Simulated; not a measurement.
# YbTe, RPBE: a self-consistent calculation at fixed positions

Program: an electronic-structure code (development build), plane waves with its own PAW datasets. The cell is a known structure type with other elements put in, at an estimated volume. It was generated, and needn't be a real material.

## Input

Lengths are in Å, energies in eV and positions fractional. Keys for the starting density, mixing and convergence are left out.

```yaml
crystal:
  lattice:
    - [0.0, 3.010812, 3.010812]
    - [3.010812, 0.0, 3.010812]
    - [3.010812, 3.010812, 0.0]
  atoms:
    - { symbol: Yb, position: [0.0, 0.0, 0.0] }
    - { symbol: Te, position: [0.5, 0.5, 0.5] }
kpoints:
  mp_grid: { grid: [5, 5, 5], shift: [0.0, 0.0, 0.0] }
magnetization:
  spin_polarized: false
scf:
  occupations: { method: fermi_dirac, width: 0.0206 }
  lower_state_search: "off"
hamiltonian:
  pseudopotentials: { kind: paw }
  xc: rpbe
basis:
  ecutwfc: 420
```

## Result

- Free energy: -20798.7612 eV per cell, -10399.3806 eV per atom (its zero depends on the PAW datasets)
- Energy extrapolated to zero smearing: -20798.7596 eV per cell
- Valence electrons: 40
- k-points at the start of the run: 10
- Spin: not polarised

Electrons near each atom are the smooth valence density's integral over a sphere (radii in Å: Yb 1.40, Te 1.40). The spheres may overlap, only waves up to 11 Å⁻¹ are summed, and the values aren't ionic charges.

| Atom | Electrons |
|---|---|
| Yb 1 | 22.13 |
| Te 2 | 14.35 |

Long-wave Fourier components of the smooth valence density, as its integral over the cell times exp(-iG·r), in electrons:

| h k l | d, Å | Re | Im |
|---|---|---|---|
| 0 1 0 | 3.477 | 7.18 | 0.00 |
| 1 0 0 | 3.477 | 7.18 | 0.00 |
| 0 0 1 | 3.477 | 7.18 | 0.00 |
| 1 1 1 | 3.477 | 7.18 | 0.00 |
| 0 1 1 | 3.011 | 26.0 | 0.00 |
| 1 0 1 | 3.011 | 26.0 | 0.00 |
| 1 1 0 | 3.011 | 26.0 | 0.00 |
| 0 1 -1 | 2.129 | 19.2 | 0.00 |
| 1 0 -1 | 2.129 | 19.2 | 0.00 |
| 1 1 2 | 2.129 | 19.2 | 0.00 |
| 1 2 1 | 2.129 | 19.2 | 0.00 |
| 1 -1 0 | 2.129 | 19.2 | 0.00 |
| 2 1 1 | 2.129 | 19.2 | 0.00 |
| 0 2 1 | 1.816 | 5.54 | 0.00 |

This state isn't known to be the ground state.
